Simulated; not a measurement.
# Si6Lu3Pt6, revPBE: a self-consistent calculation at fixed positions

Program: an electronic-structure code (development build), plane waves with its own PAW datasets. The cell is a slab in vacuum. It was generated, and needn't be a real material.

## Input

Lengths are in Å, energies in eV and positions fractional. Keys for the starting density, mixing and convergence are left out.

```yaml
crystal:
  lattice:
    - [3.998244, 0.0, 0.0]
    - [1.960005, 5.292757, 0.0]
    - [0.0, 0.0, 27.26361604]
  atoms:
    - { symbol: Si, position: [0.331891, 0.32412, 0.33040478] }
    - { symbol: Si, position: [0.146908, 0.611652, 0.47553354] }
    - { symbol: Si, position: [0.982156, 0.924077, 0.60843116] }
    - { symbol: Si, position: [0.533185, 0.879797, 0.36899283] }
    - { symbol: Si, position: [0.437242, 0.143562, 0.49857214] }
    - { symbol: Si, position: [0.254179, 0.466346, 0.63839195] }
    - { symbol: Lu, position: [0.894919, 0.25435, 0.41967175] }
    - { symbol: Lu, position: [0.685272, 0.511488, 0.55207922] }
    - { symbol: Lu, position: [0.544645, 0.84585, 0.68822918] }
    - { symbol: Pt, position: [0.183393, 0.651047, 0.38468841] }
    - { symbol: Pt, position: [0.975835, 0.972864, 0.51330913] }
    - { symbol: Pt, position: [0.873581, 0.220011, 0.66124017] }
    - { symbol: Pt, position: [0.796746, 0.52913, 0.31177082] }
    - { symbol: Pt, position: [0.547489, 0.845787, 0.45306524] }
    - { symbol: Pt, position: [0.403278, 0.106453, 0.58484395] }
kpoints:
  mp_grid: { grid: [5, 4, 1], shift: [0.5, 0.0, 0.0] }
magnetization:
  spin_polarized: false
scf:
  occupations: { method: fermi_dirac }
  lower_state_search: "off"
hamiltonian:
  pseudopotentials: { kind: paw }
  xc: revpbe
efield:
  axis: 3
  dipole_correction: true
basis:
  ecutwfc: 420
```

## Result

- Free energy: -123253.5277 eV per cell, -8216.9018 eV per atom (its zero depends on the PAW datasets)
- Energy extrapolated to zero smearing: -123253.4034 eV per cell
- Valence electrons: 207
- k-points at the start of the run: 11
- Spin: not polarised

Electrons near each atom are the smooth valence density's integral over a sphere (radii in Å: Si 1.40, Lu 1.40, Pt 1.40). The spheres may overlap, only waves up to 11 Å⁻¹ are summed, and the values aren't ionic charges.

| Atom | Electrons |
|---|---|
| Si 1 | 4.05 |
| Si 2 | 4.22 |
| Si 3 | 4.39 |
| Si 4 | 4.00 |
| Si 5 | 5.34 |
| Si 6 | 3.62 |
| Lu 7 | 22.89 |
| Lu 8 | 22.87 |
| Lu 9 | 22.76 |
| Pt 10 | 17.44 |
| Pt 11 | 17.77 |
| Pt 12 | 17.33 |
| Pt 13 | 17.16 |
| Pt 14 | 17.78 |
| Pt 15 | 17.50 |

Long-wave Fourier components of the smooth valence density, as its integral over the cell times exp(-iG·r), in electrons:

| h k l | d, Å | Re | Im |
|---|---|---|---|
| 0 0 1 | 27.264 | -153 | 9.63 |
| 0 0 2 | 13.632 | 42.4 | -5.22 |
| 0 0 3 | 9.088 | 26.9 | -9.47 |
| 0 0 4 | 6.816 | -20.7 | 16.3 |
| 0 0 5 | 5.453 | -10.2 | -3.54 |
| 0 1 0 | 5.293 | 4.60 | 2.92 |
| 0 1 1 | 5.196 | -3.29 | 32.4 |
| 0 1 -1 | 5.196 | -10.0 | -28.9 |
| 0 1 2 | 4.934 | 0.64 | -31.8 |
| 0 1 -2 | 4.934 | 20.1 | 17.3 |
| 0 1 3 | 4.574 | 1.28 | -10.2 |
| 0 1 -3 | 4.574 | -24.7 | 11.5 |
| 0 0 6 | 4.544 | 6.45 | -20.0 |
| 0 1 4 | 4.180 | 5.25 | 51.7 |

This state isn't known to be the ground state.
